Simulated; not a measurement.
# Be7Fe4, r2SCAN: a self-consistent calculation at fixed positions

Program: an electronic-structure code (development build), plane waves with its own PAW datasets. The cell is a crystal's, with a point defect. It was generated, and needn't be a real material.

## Input

Lengths are in Å, energies in eV and positions fractional. Keys for the starting density, mixing and convergence are left out.

```yaml
crystal:
  lattice:
    - [4.186403, 0.002487, -0.006873]
    - [-2.091048, 3.732721, 0.004466]
    - [-0.011182, 0.001934, 6.987499]
  atoms:
    - { symbol: Be, position: [0.792226, 0.682335, 0.232098] }
    - { symbol: Be, position: [0.158015, 0.843928, 0.733339] }
    - { symbol: Be, position: [0.173829, 0.357904, 0.7801] }
    - { symbol: Be, position: [0.885285, 0.182519, 0.237983] }
    - { symbol: Be, position: [0.634257, 0.756689, 0.748605] }
    - { symbol: Be, position: [0.002949, 0.973447, 0.008665] }
    - { symbol: Be, position: [0.020096, 0.988962, 0.47929] }
    - { symbol: Fe, position: [0.294215, 0.627862, 0.044301] }
    - { symbol: Fe, position: [0.638587, 0.315179, 0.540416] }
    - { symbol: Fe, position: [0.319078, 0.700721, 0.44537] }
    - { symbol: Fe, position: [0.657125, 0.295246, 0.952724] }
kpoints:
  mp_grid: { grid: [5, 5, 3], shift: [0.0, 0.0, 0.0] }
magnetization:
  spin_polarized: false
scf:
  occupations: { method: fermi_dirac, width: 0.0251 }
  lower_state_search: "off"
hamiltonian:
  pseudopotentials: { kind: paw }
  xc: r2scan
basis:
  ecutwfc: 500
```

## Result

- Free energy: -18592.0094 eV per cell, -1690.1827 eV per atom (its zero depends on the PAW datasets)
- Energy extrapolated to zero smearing: -18591.9930 eV per cell
- Valence electrons: 78
- k-points at the start of the run: 38
- Spin: not polarised

Electrons near each atom are the smooth valence density's integral over a sphere (radii in Å: Be 1.31, Fe 1.40). The spheres may overlap, only waves up to 11 Å⁻¹ are summed, and the values aren't ionic charges.

| Atom | Electrons |
|---|---|
| Be 1 | 2.30 |
| Be 2 | 2.46 |
| Be 3 | 2.51 |
| Be 4 | 2.29 |
| Be 5 | 2.39 |
| Be 6 | 2.46 |
| Be 7 | 2.37 |
| Fe 8 | 15.99 |
| Fe 9 | 15.76 |
| Fe 10 | 15.83 |
| Fe 11 | 15.85 |

Long-wave Fourier components of the smooth valence density, as its integral over the cell times exp(-iG·r), in electrons:

| h k l | d, Å | Re | Im |
|---|---|---|---|
| 0 0 1 | 6.987 | 0.58 | 0.29 |
| 0 1 0 | 3.734 | -19.5 | -1.35 |
| 1 0 0 | 3.654 | -20.8 | -3.04 |
| 1 -1 0 | 3.650 | -26.5 | -0.93 |
| 0 0 2 | 3.494 | 38.7 | 2.13 |
| 0 1 1 | 3.294 | 8.20 | -1.85 |
| 0 1 -1 | 3.292 | -14.9 | -4.06 |
| 1 0 -1 | 3.241 | 13.0 | 1.93 |
| 1 -1 -1 | 3.239 | -10.1 | 3.21 |
| 1 0 1 | 3.234 | -7.22 | -1.93 |
| 1 -1 1 | 3.231 | 11.0 | 5.24 |
| 0 1 2 | 2.552 | -15.0 | -0.80 |
| 0 1 -2 | 2.550 | -12.7 | -4.93 |
| 1 0 -2 | 2.528 | -15.8 | -0.72 |

This state isn't known to be the ground state.
